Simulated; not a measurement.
# Cd2I8, PBE: a self-consistent calculation at fixed positions

Program: an electronic-structure code (development build), plane waves with its own PAW datasets. The cell is a slab in vacuum. It was generated, and needn't be a real material.

## Input

Lengths are in Å, energies in eV and positions fractional. Keys for the starting density, mixing and convergence are left out.

```yaml
crystal:
  lattice:
    - [8.288393, 0.0, 0.0]
    - [4.135106, 7.249863, 0.0]
    - [0.0, 0.0, 23.65847049]
  atoms:
    - { symbol: Cd, position: [0.133868, 0.872441, 0.64072065] }
    - { symbol: Cd, position: [0.838386, 0.15247, 0.47392144] }
    - { symbol: I, position: [0.240215, 0.011751, 0.41452072] }
    - { symbol: I, position: [0.975639, 0.775808, 0.52608965] }
    - { symbol: I, position: [0.748848, 0.008554, 0.36503773] }
    - { symbol: I, position: [0.988808, 0.255435, 0.58383298] }
    - { symbol: I, position: [0.247214, 0.487123, 0.35927935] }
    - { symbol: I, position: [0.483401, 0.778805, 0.58360909] }
    - { symbol: I, position: [0.737894, 0.534018, 0.42249436] }
    - { symbol: I, position: [0.473811, 0.265398, 0.52404063] }
kpoints:
  mp_grid: { grid: [3, 3, 1], shift: [0.0, 0.0, 0.0] }
magnetization:
  spin_polarized: false
scf:
  occupations: { method: gaussian, width: 0.2204 }
  lower_state_search: "off"
hamiltonian:
  pseudopotentials: { kind: paw }
  xc: pbe
efield:
  axis: 3
  dipole_correction: true
  amplitude: -0.198
basis:
  ecutwfc: 420
```

## Result

- Free energy: -76610.4307 eV per cell, -7661.0431 eV per atom (its zero depends on the PAW datasets)
- Energy extrapolated to zero smearing: -76610.1758 eV per cell
- Valence electrons: 176
- k-points at the start of the run: 5
- Spin: not polarised

Electrons near each atom are the smooth valence density's integral over a sphere (radii in Å: Cd 1.40, I 1.40). The spheres may overlap, only waves up to 11 Å⁻¹ are summed, and the values aren't ionic charges.

| Atom | Electrons |
|---|---|
| Cd 1 | 18.46 |
| Cd 2 | 18.49 |
| I 3 | 14.90 |
| I 4 | 14.97 |
| I 5 | 14.91 |
| I 6 | 14.99 |
| I 7 | 14.86 |
| I 8 | 14.96 |
| I 9 | 14.92 |
| I 10 | 14.96 |

Long-wave Fourier components of the smooth valence density, as its integral over the cell times exp(-iG·r), in electrons:

| h k l | d, Å | Re | Im |
|---|---|---|---|
| 0 0 1 | 23.659 | -146 | -7.83 |
| 0 0 2 | 11.829 | 73.7 | 8.68 |
| 0 0 3 | 7.886 | -2.04 | -1.52 |
| 0 1 0 | 7.250 | 26.8 | -2.28 |
| 1 0 0 | 7.200 | 21.7 | 1.28 |
| 1 1 0 | 7.192 | 31.9 | 0.22 |
| 0 1 1 | 6.932 | -34.7 | 15.1 |
| 0 1 -1 | 6.932 | -8.45 | -2.61 |
| 1 0 1 | 6.888 | -4.81 | 1.04 |
| 1 0 -1 | 6.888 | -29.1 | -14.7 |
| 1 1 1 | 6.881 | -6.08 | 14.7 |
| 1 1 -1 | 6.881 | -45.0 | -9.74 |
| 0 1 2 | 6.181 | 26.9 | -24.9 |
| 0 1 -2 | 6.181 | -8.34 | -5.12 |

This state isn't known to be the ground state.
